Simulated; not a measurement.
# Fe2Br2O2, LDA: a self-consistent calculation at fixed positions

Program: an electronic-structure code (development build), plane waves with its own PAW datasets. The cell is a known structure type with other elements put in, then strained and with its atoms displaced. It was generated, and needn't be a real material.

## Input

Lengths are in Å, energies in eV and positions fractional. Keys for the starting density, mixing and convergence are left out.

```yaml
crystal:
  lattice:
    - [3.918428, 0.00154, 0.022609]
    - [0.003141, 8.065909, 0.080472]
    - [0.019896, 0.034714, 3.496309]
  atoms:
    - { symbol: Fe, position: [0.977924, 0.096936, 0.488099], spin: 4, spin_axis: [0.71741, 0.2705, 0.64199] }
    - { symbol: Fe, position: [0.489588, 0.906248, 0.020262], spin: 4, spin_axis: [0.85256, -0.52184, -0.02887] }
    - { symbol: Br, position: [0.990223, 0.290369, 0.977652] }
    - { symbol: Br, position: [0.507706, 0.711811, 0.505099] }
    - { symbol: O, position: [0.969432, 0.947887, 0.99151] }
    - { symbol: O, position: [0.504598, 0.089658, 0.509496] }
kpoints:
  mp_grid: { grid: [5, 3, 5], shift: [0.5, 0.0, 0.0] }
magnetization:
  noncollinear: true
  spin_orbit: false
scf:
  occupations: { method: fermi_dirac, width: 0.0214 }
hamiltonian:
  pseudopotentials: { kind: paw }
  xc: lda
basis:
  ecutwfc: 420
```

## Result

- Free energy: -15336.5786 eV per cell, -2556.0964 eV per atom (its zero depends on the PAW datasets)
- Energy extrapolated to zero smearing: -15336.5726 eV per cell
- Valence electrons: 58
- k-points at the start of the run: 38
- Spin: spinor wavefunctions
- Total spin moment of the cell: about (5.9, -1.2, 2.0) μB

Electrons near each atom are the smooth valence density's integral over a sphere (radii in Å: Fe 1.40, Br 1.40, O 0.95). The spheres may overlap, only waves up to 11 Å⁻¹ are summed, and the values aren't ionic charges. The spin moments are the program's own, under a smooth weight round each atom that overlaps its neighbours', so an atom can show some of a neighbour's spin and they needn't add up to the total.

| Atom | Electrons | Spin moment (x, y, z), μB |
|---|---|---|
| Fe 1 | 16.08 | 2.09, -0.43, 0.72 |
| Fe 2 | 15.76 | 2.86, -0.60, 0.98 |
| Br 3 | 6.12 | 0.05, -0.01, 0.02 |
| Br 4 | 6.16 | 0.18, -0.04, 0.06 |
| O 5 | 5.60 | 0.43, -0.09, 0.15 |
| O 6 | 5.57 | 0.52, -0.11, 0.18 |

Long-wave Fourier components of the smooth valence density, as its integral over the cell times exp(-iG·r), in electrons:

| h k l | d, Å | Re | Im |
|---|---|---|---|
| 0 1 0 | 8.065 | 32.2 | -1.46 |
| 0 2 0 | 4.032 | 7.98 | -1.62 |
| 1 0 0 | 3.918 | -0.22 | 2.50 |
| 1 1 0 | 3.525 | 1.41 | -14.9 |
| 1 -1 0 | 3.523 | -1.06 | 18.2 |
| 0 0 1 | 3.496 | -0.14 | -1.30 |
| 0 1 1 | 3.231 | 1.22 | 9.24 |
| 0 1 -1 | 3.184 | -0.25 | 12.5 |
| 1 2 0 | 2.811 | 2.76 | -10.9 |
| 1 -2 0 | 2.809 | -0.58 | 12.3 |
| 0 3 0 | 2.688 | -0.11 | -0.57 |
| 0 2 1 | 2.668 | 2.34 | 26.8 |
| 1 0 1 | 2.623 | -8.52 | -0.68 |
| 0 2 -1 | 2.616 | 1.39 | 28.0 |

This state isn't known to be the ground state.
